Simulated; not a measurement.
# Mg3ZnGa8, PBE: a self-consistent calculation at fixed positions

Program: an electronic-structure code (development build), plane waves with its own PAW datasets. The cell is a crystal's, with a point defect. It was generated, and needn't be a real material.

## Input

Lengths are in Å, energies in eV and positions fractional. Keys for the starting density, mixing and convergence are left out.

```yaml
crystal:
  lattice:
    - [6.516682, 3.623004, -0.036796]
    - [-2.249934, 3.757596, 0.150866]
    - [-0.150847, 0.192969, 6.794606]
  atoms:
    - { symbol: Mg, position: [0.005393, 0.974115, 0.27564] }
    - { symbol: Zn, position: [0.492379, 0.506978, 0.232352] }
    - { symbol: Mg, position: [0.995376, 0.029458, 0.752223] }
    - { symbol: Mg, position: [0.495003, 0.471985, 0.767234] }
    - { symbol: Ga, position: [0.177772, 0.472546, 0.453543] }
    - { symbol: Ga, position: [0.652586, 0.998269, 0.451659] }
    - { symbol: Ga, position: [0.326674, 0.987748, 0.96519] }
    - { symbol: Ga, position: [0.853751, 0.4997, 0.921458] }
    - { symbol: Ga, position: [0.17155, 0.501713, 0.038972] }
    - { symbol: Ga, position: [0.679222, 0.988897, 0.036682] }
    - { symbol: Ga, position: [0.323731, 0.992827, 0.532287] }
    - { symbol: Ga, position: [0.838183, 0.515399, 0.541548] }
kpoints:
  mp_grid: { grid: [3, 4, 3], shift: [0.0, 0.0, 0.5] }
magnetization:
  spin_polarized: false
scf:
  occupations: { method: fermi_dirac }
  lower_state_search: "off"
hamiltonian:
  pseudopotentials: { kind: paw }
  xc: pbe
basis:
  ecutwfc: 420
```

## Result

- Free energy: -39354.8705 eV per cell, -3279.5725 eV per atom (its zero depends on the PAW datasets)
- Energy extrapolated to zero smearing: -39354.8015 eV per cell
- Valence electrons: 146
- k-points at the start of the run: 19
- Spin: not polarised

Electrons near each atom are the smooth valence density's integral over a sphere (radii in Å: Mg 1.40, Zn 1.40, Ga 1.40). The spheres may overlap, only waves up to 11 Å⁻¹ are summed, and the values aren't ionic charges.

| Atom | Electrons |
|---|---|
| Mg 1 | 8.88 |
| Zn 2 | 11.09 |
| Mg 3 | 9.00 |
| Mg 4 | 8.88 |
| Ga 5 | 12.16 |
| Ga 6 | 12.02 |
| Ga 7 | 12.12 |
| Ga 8 | 12.18 |
| Ga 9 | 12.16 |
| Ga 10 | 12.02 |
| Ga 11 | 12.16 |
| Ga 12 | 12.15 |

Long-wave Fourier components of the smooth valence density, as its integral over the cell times exp(-iG·r), in electrons:

| h k l | d, Å | Re | Im |
|---|---|---|---|
| 1 0 0 | 7.452 | -0.37 | -3.22 |
| 0 0 1 | 6.782 | 0.18 | -0.70 |
| 1 0 -1 | 5.037 | 2.19 | -4.99 |
| 1 0 1 | 4.995 | -4.80 | 4.78 |
| 0 1 0 | 4.369 | -1.76 | 0.28 |
| 1 -1 0 | 3.822 | -6.04 | 1.68 |
| 0 1 1 | 3.796 | 1.33 | 0.02 |
| 2 0 0 | 3.726 | -8.21 | 2.76 |
| 1 1 0 | 3.718 | -9.65 | 0.95 |
| 0 1 -1 | 3.562 | -5.87 | 2.67 |
| 1 -1 -1 | 3.427 | -18.4 | 5.74 |
| 0 0 2 | 3.391 | 34.1 | 7.78 |
| 1 1 1 | 3.339 | 21.6 | 0.11 |
| 2 0 -1 | 3.277 | 19.5 | 1.78 |

This state isn't known to be the ground state.
